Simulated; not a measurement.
# Rb2N2, r2SCAN: a self-consistent calculation at fixed positions

Program: an electronic-structure code (development build), plane waves with its own PAW datasets. The cell is a known structure type with other elements put in, at an estimated volume. It was generated, and needn't be a real material.

## Input

Lengths are in Å, energies in eV and positions fractional. Keys for the starting density, mixing and convergence are left out.

```yaml
crystal:
  lattice:
    - [4.050146, 0.0, 0.0]
    - [-2.025073, 3.507534, 0.0]
    - [0.0, 0.0, 6.596119]
  atoms:
    - { symbol: Rb, position: [0.6667, 0.3333, 0.5912] }
    - { symbol: Rb, position: [0.3334, 0.6667, 0.0912] }
    - { symbol: "N", position: [0.6667, 0.3333, 0.9688] }
    - { symbol: "N", position: [0.3334, 0.6667, 0.4688] }
kpoints:
  mp_grid: { grid: [5, 5, 3], shift: [0.0, 0.0, 0.5] }
magnetization:
  spin_polarized: false
scf:
  occupations: { method: cold, width: 0.052 }
  lower_state_search: "off"
hamiltonian:
  pseudopotentials: { kind: paw }
  xc: r2scan
basis:
  ecutwfc: 500
```

## Result

- Free energy: -7316.0704 eV per cell, -1829.0176 eV per atom (its zero depends on the PAW datasets)
- Energy extrapolated to zero smearing: -7316.0698 eV per cell
- Valence electrons: 28
- k-points at the start of the run: 18
- Spin: not polarised

Electrons near each atom are the smooth valence density's integral over a sphere (radii in Å: Rb 1.40, N 1.02). The spheres may overlap, only waves up to 11 Å⁻¹ are summed, and the values aren't ionic charges.

| Atom | Electrons |
|---|---|
| Rb 1 | 7.61 |
| Rb 2 | 7.61 |
| N 3 | 4.43 |
| N 4 | 4.43 |

Long-wave Fourier components of the smooth valence density, as its integral over the cell times exp(-iG·r), in electrons:

| h k l | d, Å | Re | Im |
|---|---|---|---|
| 0 1 0 | 3.507 | -8.83 | 0.00 |
| 1 0 0 | 3.507 | -8.84 | 0.00 |
| 1 -1 0 | 3.507 | -8.84 | 0.00 |
| 0 0 2 | 3.298 | 10.6 | -5.71 |
| 0 1 1 | 3.097 | 5.26 | 0.41 |
| 0 1 -1 | 3.097 | -5.26 | 0.41 |
| 1 0 1 | 3.097 | -5.26 | -0.41 |
| 1 0 -1 | 3.097 | 5.26 | -0.41 |
| 1 -1 1 | 3.097 | 5.26 | 0.41 |
| 1 -1 -1 | 3.097 | -5.26 | 0.41 |
| 0 1 2 | 2.403 | -3.60 | 1.66 |
| 0 1 -2 | 2.403 | -3.60 | -1.66 |
| 1 0 2 | 2.403 | -3.60 | 1.66 |
| 1 0 -2 | 2.403 | -3.60 | -1.66 |

This state isn't known to be the ground state.
